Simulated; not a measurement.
# P3CuHf2, a composed functional: a self-consistent calculation at fixed positions

Program: an electronic-structure code (development build), plane waves with its own PAW datasets. The cell is a known structure type with other elements put in, then strained and with its atoms displaced. It was generated, and needn't be a real material.

## Input

Lengths are in Å, energies in eV and positions fractional. Keys for the starting density, mixing and convergence are left out.

```yaml
crystal:
  lattice:
    - [3.622719, -0.018262, -0.017452]
    - [-0.018262, 3.646756, 0.028467]
    - [-0.038247, 0.062389, 7.978766]
  atoms:
    - { symbol: P, position: [0.527858, 0.465926, 0.995746] }
    - { symbol: Cu, position: [0.009355, 0.953331, 0.988152] }
    - { symbol: Hf, position: [0.009934, 0.4918, 0.751528] }
    - { symbol: Hf, position: [0.498775, 0.00942, 0.263997] }
    - { symbol: P, position: [0.981725, 0.550139, 0.380405] }
    - { symbol: P, position: [0.564317, 0.990885, 0.613686] }
kpoints:
  mp_grid: { grid: [3, 3, 2], shift: [0, 0, 0] }
magnetization:
  spin_polarized: false
scf:
  occupations: { method: fermi_dirac }
hamiltonian:
  pseudopotentials: { kind: paw }
  xc:
    exchange: pbe
    correlation: pbe
    exx: { coeff: 0.363, omega: 0.288 }
basis:
  ecutwfc: 420
```

## Result

The hybrid ran on the mesh above. Its free energy and density were then corrected to a 5×5×3 mesh, by adding the change that a PBE run showed between the two meshes.

- Free energy: -40340.4720 eV per cell, -6723.4120 eV per atom (its zero depends on the PAW datasets)
- Valence electrons: 86
- k-points at the start of the run: 10
- Spin: not polarised

Electrons near each atom are the smooth valence density's integral over a sphere (radii in Å: P 1.39, Cu 1.40, Hf 1.40). The spheres may overlap, only waves up to 11 Å⁻¹ are summed, and the values aren't ionic charges.

| Atom | Electrons |
|---|---|
| P 1 | 4.77 |
| Cu 2 | 18.75 |
| Hf 3 | 23.95 |
| Hf 4 | 23.86 |
| P 5 | 4.57 |
| P 6 | 4.52 |

Long-wave Fourier components of the smooth valence density, as its integral over the cell times exp(-iG·r), in electrons:

| h k l | d, Å | Re | Im |
|---|---|---|---|
| 0 0 1 | 7.978 | 14.1 | 1.46 |
| 0 0 2 | 3.989 | -20.7 | 6.56 |
| 0 1 0 | 3.646 | 12.6 | 2.81 |
| 1 0 0 | 3.623 | 13.3 | -0.52 |
| 0 1 1 | 3.336 | 10.4 | -29.4 |
| 1 0 -1 | 3.310 | 14.1 | -36.2 |
| 0 1 -1 | 3.297 | 10.5 | 36.1 |
| 1 0 1 | 3.287 | 15.4 | 33.4 |
| 0 1 2 | 2.712 | 11.4 | 7.20 |
| 1 0 -2 | 2.694 | 11.5 | -1.51 |
| 0 1 -2 | 2.671 | 13.0 | 3.59 |
| 1 0 2 | 2.669 | 12.6 | 2.56 |
| 0 0 3 | 2.659 | 20.1 | 2.73 |
| 1 -1 0 | 2.583 | -19.2 | -4.40 |

This state isn't known to be the ground state.
